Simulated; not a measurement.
# P7CPb6, PBE: a self-consistent calculation at fixed positions

Program: an electronic-structure code (development build), plane waves with its own PAW datasets. The cell is a crystal's, with a point defect. It was generated, and needn't be a real material.

## Input

Lengths are in Å, energies in eV and positions fractional. Keys for the starting density, mixing and convergence are left out.

```yaml
crystal:
  lattice:
    - [-4.183496, 4.334776, 4.386829]
    - [4.375775, -4.046411, 4.290742]
    - [4.087524, 3.950438, -4.098464]
  atoms:
    - { symbol: P, position: [0.146536, 0.15028, 0.157882] }
    - { symbol: P, position: [0.811586, 0.486906, 0.006678] }
    - { symbol: P, position: [0.504217, 0.993624, 0.350112] }
    - { symbol: C, position: [0.00388, 0.845048, 0.505149] }
    - { symbol: P, position: [0.323963, 0.506635, 0.991288] }
    - { symbol: P, position: [0.668393, 0.675858, 0.672136] }
    - { symbol: P, position: [0.012536, 0.338053, 0.51377] }
    - { symbol: P, position: [0.495376, 0.004644, 0.838751] }
    - { symbol: Pb, position: [0.254905, 0.641679, 0.373135] }
    - { symbol: Pb, position: [0.376336, 0.233535, 0.612978] }
    - { symbol: Pb, position: [0.747806, 0.847611, 0.119636] }
    - { symbol: Pb, position: [0.126797, 0.761675, 0.882605] }
    - { symbol: Pb, position: [0.617976, 0.377268, 0.240873] }
    - { symbol: Pb, position: [0.873289, 0.105474, 0.733562] }
kpoints:
  mp_grid: { grid: [3, 3, 3], shift: [0.0, 0.0, 0.5] }
magnetization:
  spin_polarized: false
scf:
  occupations: { method: fermi_dirac }
  lower_state_search: "off"
hamiltonian:
  pseudopotentials: { kind: paw }
  xc: pbe
basis:
  ecutwfc: 420
```

## Result

- Free energy: -76967.9751 eV per cell, -5497.7125 eV per atom (its zero depends on the PAW datasets)
- Energy extrapolated to zero smearing: -76967.8093 eV per cell
- Valence electrons: 123
- k-points at the start of the run: 14
- Spin: not polarised

Electrons near each atom are the smooth valence density's integral over a sphere (radii in Å: P 1.39, C 1.06, Pb 1.40). The spheres may overlap, only waves up to 11 Å⁻¹ are summed, and the values aren't ionic charges.

| Atom | Electrons |
|---|---|
| P 1 | 4.23 |
| P 2 | 4.27 |
| P 3 | 4.31 |
| C 4 | 3.13 |
| P 5 | 4.23 |
| P 6 | 4.23 |
| P 7 | 4.15 |
| P 8 | 4.24 |
| Pb 9 | 11.98 |
| Pb 10 | 12.01 |
| Pb 11 | 12.00 |
| Pb 12 | 11.97 |
| Pb 13 | 11.99 |
| Pb 14 | 12.00 |

Long-wave Fourier components of the smooth valence density, as its integral over the cell times exp(-iG·r), in electrons:

| h k l | d, Å | Re | Im |
|---|---|---|---|
| 1 0 0 | 6.196 | -1.39 | -0.28 |
| 0 1 0 | 6.192 | 2.77 | 3.14 |
| 1 -1 0 | 5.988 | 2.10 | -2.56 |
| 1 0 -1 | 5.913 | 0.80 | -0.21 |
| 0 0 1 | 5.839 | 0.04 | -0.08 |
| 0 1 -1 | 5.784 | -3.90 | -1.04 |
| 1 1 -1 | 4.328 | 2.21 | -0.08 |
| 1 -1 -1 | 4.228 | 2.65 | -1.84 |
| 1 -1 1 | 4.135 | 0.28 | -1.57 |
| 1 1 0 | 3.619 | 10.9 | 18.7 |
| 2 0 -1 | 3.536 | 8.75 | -22.0 |
| 0 1 1 | 3.515 | 7.79 | 23.5 |
| 2 -1 0 | 3.496 | -8.09 | 23.6 |
| 1 -2 0 | 3.494 | 11.9 | 17.7 |

This state isn't known to be the ground state.
